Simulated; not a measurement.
# Si2Os4H2, a composed functional: a self-consistent calculation at fixed positions

Program: an electronic-structure code (development build), plane waves with its own PAW datasets. The cell is a known structure type with other elements put in, at an estimated volume. It was generated, and needn't be a real material.

## Input

Lengths are in Å, energies in eV and positions fractional. Keys for the starting density, mixing and convergence are left out.

```yaml
crystal:
  lattice:
    - [5.27962648, 0.0, 0.0]
    - [0.0, 4.73255834, 0.0]
    - [0.0, 0.0, 3.17287143]
  atoms:
    - { symbol: Si, position: [0.0, 0.2749, 0.0] }
    - { symbol: Si, position: [0.5, 0.7251, 0.5] }
    - { symbol: Os, position: [0.344, 0.4987, 0.0] }
    - { symbol: Os, position: [0.844, 0.5013, 0.5] }
    - { symbol: Os, position: [0.647, 0.9992, 0.0] }
    - { symbol: Os, position: [0.147, 0.0008, 0.5] }
    - { symbol: H, position: [0.5166, 0.1998, 0.0] }
    - { symbol: H, position: [0.0166, 0.8002, 0.5] }
kpoints:
  mp_grid: { grid: [4, 4, 6], shift: [0.5, 0.0, 0.0] }
magnetization:
  spin_polarized: false
scf:
  occupations: { method: cold, width: 0.0525 }
  lower_state_search: "off"
hamiltonian:
  pseudopotentials: { kind: paw }
  xc:
    exchange: { pbe: { weight: 1.0, kappa: 1.202, mu: 0.1657 } }
    correlation: pbesol
basis:
  ecutwfc: 420
```

## Result

- Free energy: -46563.7981 eV per cell, -5820.4748 eV per atom (its zero depends on the PAW datasets)
- Energy extrapolated to zero smearing: -46563.7981 eV per cell
- Valence electrons: 74
- k-points at the start of the run: 24
- Spin: not polarised

Electrons near each atom are the smooth valence density's integral over a sphere (radii in Å: Si 1.40, Os 1.40, H 0.66). The spheres may overlap, only waves up to 11 Å⁻¹ are summed, and the values aren't ionic charges.

| Atom | Electrons |
|---|---|
| Si 1 | 6.52 |
| Si 2 | 6.52 |
| Os 3 | 15.80 |
| Os 4 | 15.80 |
| Os 5 | 15.95 |
| Os 6 | 15.95 |
| H 7 | 1.48 |
| H 8 | 1.48 |

Long-wave Fourier components of the smooth valence density, as its integral over the cell times exp(-iG·r), in electrons:

| h k l | d, Å | Re | Im |
|---|---|---|---|
| 0 1 0 | 4.733 | -0.28 | 0.00 |
| 1 1 0 | 3.524 | -0.05 | -1.96 |
| 1 -1 0 | 3.524 | 0.05 | 1.96 |
| 1 0 1 | 2.720 | -18.6 | -0.43 |
| 1 0 -1 | 2.720 | -18.6 | -0.43 |
| 2 0 0 | 2.640 | -7.37 | -0.90 |
| 0 1 1 | 2.635 | 0.00 | -2.79 |
| 0 1 -1 | 2.635 | 0.00 | -2.79 |
| 0 2 0 | 2.366 | 25.6 | 0.00 |
| 1 1 1 | 2.358 | -1.20 | 22.1 |
| 1 1 -1 | 2.358 | -1.20 | 22.1 |
| 1 -1 1 | 2.358 | -1.20 | 22.1 |
| 1 -1 -1 | 2.358 | -1.20 | 22.1 |
| 2 1 0 | 2.305 | 1.64 | -25.0 |

This state isn't known to be the ground state.
